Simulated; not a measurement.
# NS2Cl6Pd, PBE: a self-consistent calculation at fixed positions

Program: an electronic-structure code (development build), plane waves with its own PAW datasets. The cell is a known structure type with other elements put in, then strained and with its atoms displaced. It was generated, and needn't be a real material.

## Input

Lengths are in Å, energies in eV and positions fractional. Keys for the starting density, mixing and convergence are left out.

```yaml
crystal:
  lattice:
    - [0.105205, -0.013412, 6.620475]
    - [4.536487, -3.849512, 3.38699]
    - [4.498603, 3.928, -3.248616]
  atoms:
    - { symbol: "N", position: [0.001924, 0.502589, 0.500293] }
    - { symbol: S, position: [0.184558, 0.314818, 0.682842] }
    - { symbol: S, position: [0.815123, 0.684823, 0.31626] }
    - { symbol: Cl, position: [0.29324, 0.704427, 0.294296] }
    - { symbol: Cl, position: [0.709554, 0.296656, 0.710459] }
    - { symbol: Pd, position: [0.001606, 0.998508, 0.997429] }
    - { symbol: Cl, position: [0.238185, 0.177827, 0.180899] }
    - { symbol: Cl, position: [0.238565, 0.82703, 0.819619] }
    - { symbol: Cl, position: [0.76207, 0.176881, 0.176508] }
    - { symbol: Cl, position: [0.758603, 0.820445, 0.824704] }
kpoints:
  mp_grid: { grid: [4, 3, 3], shift: [0.0, 0.0, 0.5] }
magnetization:
  spin_polarized: false
scf:
  occupations: { method: fermi_dirac }
  lower_state_search: "off"
hamiltonian:
  pseudopotentials: { kind: paw }
  xc: pbe
basis:
  ecutwfc: 420
```

## Result

- Free energy: -15637.6428 eV per cell, -1563.7643 eV per atom (its zero depends on the PAW datasets)
- Energy extrapolated to zero smearing: -15637.5324 eV per cell
- Valence electrons: 77
- k-points at the start of the run: 19
- Spin: not polarised

Electrons near each atom are the smooth valence density's integral over a sphere (radii in Å: N 1.02, S 1.32, Cl 1.28, Pd 1.40). The spheres may overlap, only waves up to 11 Å⁻¹ are summed, and the values aren't ionic charges.

| Atom | Electrons |
|---|---|
| N 1 | 5.68 |
| S 2 | 6.03 |
| S 3 | 6.09 |
| Cl 4 | 6.14 |
| Cl 5 | 6.16 |
| Pd 6 | 17.76 |
| Cl 7 | 6.16 |
| Cl 8 | 6.22 |
| Cl 9 | 6.20 |
| Cl 10 | 6.16 |

Long-wave Fourier components of the smooth valence density, as its integral over the cell times exp(-iG·r), in electrons:

| h k l | d, Å | Re | Im |
|---|---|---|---|
| 0 0 1 | 5.938 | 14.7 | 0.27 |
| 0 1 0 | 5.837 | 14.6 | 0.18 |
| 1 1 0 | 5.419 | 14.0 | -0.34 |
| 1 0 -1 | 5.260 | 14.0 | 0.15 |
| 1 1 -1 | 5.047 | 20.8 | -0.35 |
| 1 0 0 | 5.026 | 21.3 | -0.17 |
| 0 1 1 | 4.515 | 23.8 | 0.21 |
| 0 1 -1 | 3.882 | 23.0 | -0.24 |
| 1 1 1 | 3.419 | 16.0 | 0.15 |
| 1 2 0 | 3.386 | 15.3 | -0.31 |
| 1 0 -2 | 3.345 | 15.5 | -0.16 |
| 2 1 -1 | 3.309 | 13.5 | -0.63 |
| 1 -1 -1 | 3.302 | 14.9 | -0.30 |
| 1 0 1 | 3.166 | 5.93 | 0.41 |

This state isn't known to be the ground state.
